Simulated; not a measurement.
# O2CCl2, a composed functional: a self-consistent calculation at fixed positions

Program: an electronic-structure code (development build), plane waves with its own PAW datasets. The system is an isolated atom, molecule or cluster in a periodic box.

## Input

Lengths are in Å, energies in eV and positions fractional. Keys for the starting density, mixing and convergence are left out.

```yaml
crystal:
  lattice:
    - [10.917002, 0.0, 0.0]
    - [0.0, 9.734263, 0.0]
    - [0.0, 0.0, 11.191301]
  atoms:
    - { symbol: O, position: [0.404941701, 0.455367076, 0.582304488] }
    - { symbol: C, position: [0.46641755, 0.40688247, 0.475308532], spin: 1.0 }
    - { symbol: O, position: [0.389167319, 0.419527831, 0.371415843], spin: 1.0 }
    - { symbol: Cl, position: [0.46095733, 0.59311753, 0.628584157] }
    - { symbol: Cl, position: [0.610832681, 0.469045338, 0.447432887] }
kpoints:
  mp_grid: { grid: [1, 1, 1], shift: [0.0, 0.0, 0.0] }
magnetization:
  spin_polarized: true
scf:
  occupations: { method: fermi_dirac }
hamiltonian:
  pseudopotentials: { kind: paw }
  xc: { exchange: { rpw86: 0.74, slater: 0.26 }, correlation: lyp }
basis:
  ecutwfc: 420
```

## Result

- Free energy: -3534.9721 eV per cell, -706.9944 eV per atom (its zero depends on the PAW datasets)
- Energy extrapolated to zero smearing: -3534.9714 eV per cell
- Valence electrons: 30
- k-points at the start of the run: 1
- Spin: collinear, with every site's spin moment under 0.01 μB

Electrons near each atom are the smooth valence density's integral over a sphere (radii in Å: O 0.95, C 1.06, Cl 1.28). The spheres may overlap, only waves up to 11 Å⁻¹ are summed, and the values aren't ionic charges.

| Atom | Electrons |
|---|---|
| O 1 | 5.88 |
| C 2 | 4.32 |
| O 3 | 5.53 |
| Cl 4 | 6.69 |
| Cl 5 | 6.33 |

Long-wave Fourier components of the smooth valence density, as the integral over the cell of the density times exp(-iG·r), in electrons:

| h k l | d, Å | Re | Im |
|---|---|---|---|
| 0 0 1 | 11.191 | -23.6 | 0.56 |
| 1 0 0 | 10.917 | -24.4 | -5.36 |
| 0 1 0 | 9.734 | -25.6 | -4.23 |
| 1 0 1 | 7.815 | 20.3 | 2.08 |
| 1 0 -1 | 7.815 | 18.1 | 4.71 |
| 0 1 1 | 7.345 | 15.9 | 3.64 |
| 0 1 -1 | 7.345 | 24.7 | 4.29 |
| 1 1 0 | 7.266 | 19.3 | 7.28 |
| 1 -1 0 | 7.266 | 22.3 | 1.39 |
| 1 1 1 | 6.094 | -12.7 | -3.42 |
| 1 1 -1 | 6.094 | -17.9 | -7.87 |
| 1 -1 1 | 6.094 | -22.3 | -0.06 |
| 1 -1 -1 | 6.094 | -12.7 | 0.48 |
| 0 0 2 | 5.596 | 9.66 | -0.27 |

This state isn't known to be the ground state.
